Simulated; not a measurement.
# SmCl2, LDA +U with spin-orbit coupling: a self-consistent calculation at fixed positions

Program: an electronic-structure code (development build), plane waves with its own PAW datasets. The cell is a known structure type with other elements put in, at an estimated volume, with no exact symmetry. It was generated, and needn't be a real material.

## Input

Lengths are in Å, energies in eV and positions fractional. Keys for the starting density, mixing and convergence are left out.

```yaml
crystal:
  lattice:
    - [0.0, 3.40499403, 3.40499403]
    - [3.40499403, 0.0, 3.40499403]
    - [3.40499403, 3.40499403, 0.0]
  atoms:
    - { symbol: Sm, position: [0.986644538, 0.009649735, 0.987400685] }
    - { symbol: Cl, position: [0.254234933, 0.249824252, 0.240244246] }
    - { symbol: Cl, position: [0.770177682, 0.744829405, 0.757817257] }
kpoints:
  mp_grid: { grid: [5, 5, 5], shift: [0.0, 0.0, 0.0] }
magnetization:
  noncollinear: true
  spin_orbit: true
scf:
  occupations: { method: gaussian, width: 0.0374 }
hamiltonian:
  pseudopotentials: { kind: paw_fr }
  xc: lda
  hubbard:
    projectors: all-electron-ortho-atomic
    sites: [{ species: Sm, l: f, u_eff: 3.59 }]
basis:
  ecutwfc: 420
```

## Result

- Free energy: -10147.5533 eV per cell, -3382.5178 eV per atom (its zero depends on the PAW datasets)
- Energy extrapolated to zero smearing: -10147.5533 eV per cell
- Valence electrons: 30
- k-points at the start of the run: 63
- Spin: spinor wavefunctions, with every site's spin moment under 0.01 μB

Electrons near each atom are the smooth valence density's integral over a sphere (radii in Å: Sm 1.40, Cl 1.28). The spheres may overlap, only waves up to 11 Å⁻¹ are summed, and the values aren't ionic charges.

| Atom | Electrons |
|---|---|
| Sm 1 | 13.77 |
| Cl 2 | 6.24 |
| Cl 3 | 6.25 |

Eigenvalues of the Hubbard occupation matrices (spin and orbital together):

- Sm 1 4f: 0.00 0.00 0.00 0.00 0.00 0.00 0.01 0.01 0.99 0.99 0.99 0.99 0.99 0.99

Long-wave Fourier components of the smooth valence density, as its integral over the cell times exp(-iG·r), in electrons:

| h k l | d, Å | Re | Im |
|---|---|---|---|
| 0 0 1 | 3.932 | 11.4 | 0.86 |
| 0 1 0 | 3.932 | 10.7 | -0.66 |
| 1 0 0 | 3.932 | 11.3 | 0.87 |
| 1 1 1 | 3.932 | 9.97 | 1.16 |
| 0 1 1 | 3.405 | 1.56 | -0.01 |
| 1 0 1 | 3.405 | 1.49 | 2.21 |
| 1 1 0 | 3.405 | 1.57 | 0.73 |
| 0 1 -1 | 2.408 | 11.6 | -0.92 |
| 1 0 -1 | 2.408 | 11.7 | -0.36 |
| 1 1 2 | 2.408 | 11.5 | 1.03 |
| 1 -1 0 | 2.408 | 11.6 | 0.56 |
| 1 2 1 | 2.408 | 11.7 | 0.11 |
| 2 1 1 | 2.408 | 11.5 | 0.68 |
| 0 1 2 | 2.053 | 5.20 | 0.52 |

A later search on this cell and these settings reached a state 1326 meV per atom lower, so the state above isn't the ground state. An open f shell has many self-consistent states, and a run often ends in a higher one.
